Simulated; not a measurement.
# Cu2FeSnS4, PBEsol with spin-orbit coupling: a self-consistent calculation at fixed positions

Program: an electronic-structure code (development build), plane waves with its own PAW datasets. The cell matches entry 9004745 of the Crystallography Open Database, at 1.018 times its volume per atom.

## Input

Lengths are in Å, energies in eV and positions fractional. Keys for the starting density, mixing and convergence are left out.

```yaml
crystal:
  lattice:
    - [0.0, 5.482417, 0.0]
    - [5.482417, 0.0, 0.0]
    - [2.741208, 2.741208, -5.395394]
  atoms:
    - { symbol: Cu, position: [0.75, 0.25, 0.5] }
    - { symbol: Cu, position: [0.25, 0.75, 0.5] }
    - { symbol: Fe, position: [0.0, 0.0, 0.0] }
    - { symbol: Sn, position: [0.5, 0.5, 0.0] }
    - { symbol: S, position: [0.62593, 0.62593, 0.25976] }
    - { symbol: S, position: [0.37407, 0.88569, 0.74024] }
    - { symbol: S, position: [0.11431, 0.11431, 0.25976] }
    - { symbol: S, position: [0.88569, 0.37407, 0.74024] }
kpoints:
  mp_grid: { grid: [4, 4, 4], shift: [0.0, 0.0, 0.0] }
magnetization:
  noncollinear: true
  spin_orbit: true
scf:
  occupations: { method: fermi_dirac }
hamiltonian:
  pseudopotentials: { kind: paw_fr }
  xc: pbesol
basis:
  ecutwfc: 420
```

## Result

- Free energy: -27120.0299 eV per cell, -3390.0037 eV per atom (its zero depends on the PAW datasets)
- Energy extrapolated to zero smearing: -27119.8747 eV per cell
- Valence electrons: 92
- k-points at the start of the run: 13
- Spin: spinor wavefunctions, with every site's spin moment under 0.01 μB

Electrons near each atom are the smooth valence density's integral over a sphere (radii in Å: Cu 1.40, Fe 1.40, Sn 1.40, S 1.32). The spheres may overlap, only waves up to 11 Å⁻¹ are summed, and the values aren't ionic charges.

| Atom | Electrons |
|---|---|
| Cu 1 | 18.69 |
| Cu 2 | 18.69 |
| Fe 3 | 15.54 |
| Sn 4 | 12.40 |
| S 5 | 5.39 |
| S 6 | 5.39 |
| S 7 | 5.39 |
| S 8 | 5.39 |

Long-wave Fourier components of the smooth valence density, as its integral over the cell times exp(-iG·r), in electrons:

| h k l | d, Å | Re | Im |
|---|---|---|---|
| 0 0 1 | 5.395 | -10.1 | 0.00 |
| 0 1 0 | 4.888 | 3.39 | 0.00 |
| 0 1 1 | 4.888 | 3.39 | 0.00 |
| 1 0 0 | 4.888 | 3.39 | 0.00 |
| 1 0 1 | 4.888 | 3.39 | 0.00 |
| 1 1 1 | 3.877 | -9.47 | 0.00 |
| 1 -1 0 | 3.877 | -9.47 | 0.00 |
| 1 1 2 | 3.148 | 49.8 | 11.2 |
| 1 1 0 | 3.148 | 49.8 | -11.2 |
| 1 -1 1 | 3.148 | 49.8 | -11.2 |
| 1 -1 -1 | 3.148 | 49.8 | 11.2 |
| 0 1 2 | 3.007 | 3.06 | 0.00 |
| 0 1 -1 | 3.007 | 3.06 | 0.00 |
| 1 0 2 | 3.007 | 3.06 | 0.00 |

This state isn't known to be the ground state.
